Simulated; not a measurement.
# Cu2O6V2, PBE: a self-consistent calculation at fixed positions

Program: an electronic-structure code (development build), plane waves with its own PAW datasets. The cell is strained, with displaced atoms. It was generated, and needn't be a real material.

## Input

Lengths are in Å, energies in eV and positions fractional. Keys for the starting density, mixing and convergence are left out.

```yaml
crystal:
  lattice:
    - [2.412269, 4.348272, -0.005542]
    - [-2.537066, 4.420323, -0.026837]
    - [0.061731, -2.940538, 4.511866]
  atoms:
    - { symbol: Cu, position: [0.132543, 0.164512, 0.425767] }
    - { symbol: Cu, position: [0.854956, 0.853245, 0.573693] }
    - { symbol: O, position: [0.457923, 0.708684, 0.2294] }
    - { symbol: O, position: [0.068734, 0.437211, 0.251476] }
    - { symbol: O, position: [0.700403, 0.071021, 0.207427] }
    - { symbol: O, position: [0.570772, 0.268461, 0.762832] }
    - { symbol: O, position: [0.918069, 0.552525, 0.748411] }
    - { symbol: O, position: [0.284613, 0.92398, 0.752748] }
    - { symbol: V, position: [0.373317, 0.363997, 0.077523] }
    - { symbol: V, position: [0.663148, 0.63147, 0.93313] }
kpoints:
  mp_grid: { grid: [5, 4, 4], shift: [0.5, 0.5, 0.0] }
magnetization:
  spin_polarized: false
scf:
  occupations: { method: fermi_dirac }
  lower_state_search: "off"
hamiltonian:
  pseudopotentials: { kind: paw }
  xc: pbe
basis:
  ecutwfc: 420
```

## Result

- Free energy: -22481.0665 eV per cell, -2248.1066 eV per atom (its zero depends on the PAW datasets)
- Energy extrapolated to zero smearing: -22481.0424 eV per cell
- Valence electrons: 100
- k-points at the start of the run: 40
- Spin: not polarised

Electrons near each atom are the smooth valence density's integral over a sphere (radii in Å: Cu 1.40, O 0.95, V 1.40). The spheres may overlap, only waves up to 11 Å⁻¹ are summed, and the values aren't ionic charges.

| Atom | Electrons |
|---|---|
| Cu 1 | 18.93 |
| Cu 2 | 18.94 |
| O 3 | 5.78 |
| O 4 | 5.73 |
| O 5 | 5.80 |
| O 6 | 5.73 |
| O 7 | 5.76 |
| O 8 | 5.68 |
| V 9 | 13.93 |
| V 10 | 13.70 |

Long-wave Fourier components of the smooth valence density, as its integral over the cell times exp(-iG·r), in electrons:

| h k l | d, Å | Re | Im |
|---|---|---|---|
| 0 0 1 | 4.501 | -8.80 | -0.41 |
| 1 1 -1 | 4.178 | 8.92 | 0.47 |
| 0 1 0 | 4.138 | 2.65 | -1.51 |
| 1 0 0 | 4.064 | 5.72 | 3.26 |
| 0 1 -1 | 3.683 | -9.68 | -1.04 |
| 1 1 0 | 3.664 | -14.6 | -0.26 |
| 1 0 -1 | 3.595 | -13.8 | 0.73 |
| 1 1 -2 | 2.684 | -37.3 | 2.48 |
| 0 1 1 | 2.655 | -35.3 | 1.86 |
| 1 0 1 | 2.650 | -38.4 | 2.32 |
| 1 2 -1 | 2.548 | 28.6 | -2.81 |
| 2 1 -1 | 2.485 | 30.1 | -1.79 |
| 1 -1 0 | 2.474 | 28.5 | 0.67 |
| 0 1 -2 | 2.308 | -4.57 | 2.08 |

This state isn't known to be the ground state.
